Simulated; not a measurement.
# B3BiO6Si, r2SCAN: a self-consistent calculation at fixed positions

Program: an electronic-structure code (development build), plane waves with its own PAW datasets. The cell is a crystal's, with a point defect. It was generated, and needn't be a real material.

## Input

Lengths are in Å, energies in eV and positions fractional. Keys for the starting density, mixing and convergence are left out.

```yaml
crystal:
  lattice:
    - [3.854638, 2.71366, -0.019589]
    - [3.817743, -2.661077, -0.024226]
    - [1.927921, 0.007128, -6.608242]
  atoms:
    - { symbol: B, position: [0.71059, 0.309389, 0.493853] }
    - { symbol: B, position: [0.305794, 0.178653, 0.30669] }
    - { symbol: B, position: [0.799072, 0.692189, 0.693001] }
    - { symbol: Bi, position: [0.999435, 0.998133, 0.996062] }
    - { symbol: O, position: [0.380831, 0.317363, 0.454154] }
    - { symbol: O, position: [0.674777, 0.609294, 0.552859] }
    - { symbol: O, position: [0.504466, 0.095476, 0.12289] }
    - { symbol: O, position: [0.918313, 0.505822, 0.877161] }
    - { symbol: O, position: [0.78896, 0.025022, 0.685386] }
    - { symbol: O, position: [0.968832, 0.186475, 0.320196] }
    - { symbol: Si, position: [0.658793, 0.591644, 0.198176] }
kpoints:
  mp_grid: { grid: [4, 4, 3], shift: [0.5, 0.0, 0.5] }
magnetization:
  spin_polarized: false
scf:
  occupations: { method: fermi_dirac, width: 0.0292 }
  lower_state_search: "off"
hamiltonian:
  pseudopotentials: { kind: paw }
  xc: r2scan
basis:
  ecutwfc: 500
```

## Result

- Free energy: -16930.1996 eV per cell, -1539.1091 eV per atom (its zero depends on the PAW datasets)
- Energy extrapolated to zero smearing: -16930.1995 eV per cell
- Valence electrons: 64
- k-points at the start of the run: 24
- Spin: not polarised

Electrons near each atom are the smooth valence density's integral over a sphere (radii in Å: B 1.15, Bi 1.40, O 0.95, Si 1.40). The spheres may overlap, only waves up to 11 Å⁻¹ are summed, and the values aren't ionic charges.

| Atom | Electrons |
|---|---|
| B 1 | 3.97 |
| B 2 | 4.03 |
| B 3 | 4.18 |
| Bi 4 | 12.67 |
| O 5 | 5.81 |
| O 6 | 5.93 |
| O 7 | 5.84 |
| O 8 | 5.79 |
| O 9 | 5.80 |
| O 10 | 5.87 |
| Si 11 | 3.29 |

Long-wave Fourier components of the smooth valence density, as its integral over the cell times exp(-iG·r), in electrons:

| h k l | d, Å | Re | Im |
|---|---|---|---|
| 0 0 1 | 6.597 | 2.37 | -2.25 |
| 1 0 0 | 4.367 | 8.46 | 13.4 |
| 0 1 0 | 4.311 | 8.25 | -10.0 |
| 1 0 1 | 3.961 | 3.61 | 3.22 |
| 0 1 1 | 3.925 | 2.45 | 0.00 |
| 1 1 1 | 3.691 | 0.71 | -0.33 |
| 1 1 0 | 3.676 | 1.42 | -0.64 |
| 1 0 -1 | 3.389 | 19.9 | -7.41 |
| 0 1 -1 | 3.358 | 19.6 | 6.92 |
| 0 0 2 | 3.299 | 8.44 | -0.56 |
| 1 1 2 | 2.901 | 10.3 | 0.90 |
| 1 1 -1 | 2.881 | 4.21 | 1.05 |
| 1 0 2 | 2.875 | 5.94 | 7.94 |
| 0 1 2 | 2.863 | 5.05 | -6.80 |

This state isn't known to be the ground state.
